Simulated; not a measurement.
# Zr10Bi6, LDA: a self-consistent calculation at fixed positions

Program: an electronic-structure code (development build), plane waves with its own PAW datasets. The cell is a crystal's, with a point defect. It was generated, and needn't be a real material.

## Input

Lengths are in Å, energies in eV and positions fractional. Keys for the starting density, mixing and convergence are left out.

```yaml
crystal:
  lattice:
    - [4.376316, 7.510537, 0.20358]
    - [-4.224964, 7.423154, 0.055168]
    - [0.10183, 0.1025, 5.89497]
  atoms:
    - { symbol: Zr, position: [0.237467, 0.756854, 0.283725] }
    - { symbol: Zr, position: [0.19457, 0.029338, 0.746406] }
    - { symbol: Bi, position: [0.971154, 0.270098, 0.255154] }
    - { symbol: Zr, position: [0.770268, 0.234298, 0.673703] }
    - { symbol: Zr, position: [0.743776, 0.015838, 0.248313] }
    - { symbol: Zr, position: [0.033996, 0.803423, 0.718926] }
    - { symbol: Zr, position: [0.36993, 0.342209, 0.97823] }
    - { symbol: Zr, position: [0.724217, 0.622694, 0.503513] }
    - { symbol: Zr, position: [0.616927, 0.720855, 0.026058] }
    - { symbol: Zr, position: [0.344438, 0.342803, 0.501905] }
    - { symbol: Zr, position: [0.636029, 0.396128, 0.178492] }
    - { symbol: Bi, position: [0.549682, 0.019592, 0.784136] }
    - { symbol: Bi, position: [0.042398, 0.593841, 0.201833] }
    - { symbol: Bi, position: [0.367953, 0.599738, 0.731217] }
    - { symbol: Bi, position: [0.475493, 0.994185, 0.264486] }
    - { symbol: Bi, position: [0.024648, 0.374953, 0.732951] }
kpoints:
  mp_grid: { grid: [3, 3, 3], shift: [0.5, 0.5, 0.0] }
magnetization:
  spin_polarized: false
scf:
  occupations: { method: fermi_dirac }
  lower_state_search: "off"
hamiltonian:
  pseudopotentials: { kind: paw }
  xc: lda
basis:
  ecutwfc: 420
```

## Result

- Free energy: -113283.8122 eV per cell, -7080.2383 eV per atom (its zero depends on the PAW datasets)
- Energy extrapolated to zero smearing: -113283.5460 eV per cell
- Valence electrons: 210
- k-points at the start of the run: 14
- Spin: not polarised

Electrons near each atom are the smooth valence density's integral over a sphere (radii in Å: Zr 1.40, Bi 1.40). The spheres may overlap, only waves up to 11 Å⁻¹ are summed, and the values aren't ionic charges.

| Atom | Electrons |
|---|---|
| Zr 1 | 10.04 |
| Zr 2 | 10.15 |
| Bi 3 | 13.06 |
| Zr 4 | 10.01 |
| Zr 5 | 10.22 |
| Zr 6 | 10.17 |
| Zr 7 | 10.50 |
| Zr 8 | 10.13 |
| Zr 9 | 10.42 |
| Zr 10 | 10.30 |
| Zr 11 | 10.34 |
| Bi 12 | 13.24 |
| Bi 13 | 13.14 |
| Bi 14 | 13.33 |
| Bi 15 | 13.47 |
| Bi 16 | 13.24 |

Long-wave Fourier components of the smooth valence density, as its integral over the cell times exp(-iG·r), in electrons:

| h k l | d, Å | Re | Im |
|---|---|---|---|
| 1 0 0 | 7.512 | -9.68 | -3.59 |
| 1 1 0 | 7.462 | -9.57 | 4.17 |
| 0 1 0 | 7.387 | -10.1 | -7.92 |
| 0 0 1 | 5.890 | -2.55 | 0.05 |
| 1 0 1 | 4.744 | 4.75 | 0.74 |
| 1 1 1 | 4.702 | -3.92 | 9.41 |
| 0 1 -1 | 4.633 | -3.23 | 0.76 |
| 0 1 1 | 4.578 | 5.39 | 4.65 |
| 1 1 -1 | 4.548 | -6.07 | -3.68 |
| 1 0 -1 | 4.533 | -23.6 | 0.38 |
| 2 1 0 | 4.343 | 20.2 | -16.4 |
| 1 -1 0 | 4.298 | -21.5 | 10.9 |
| 1 2 0 | 4.270 | -15.8 | 5.27 |
| 2 0 0 | 3.756 | 11.8 | -8.19 |

This state isn't known to be the ground state.
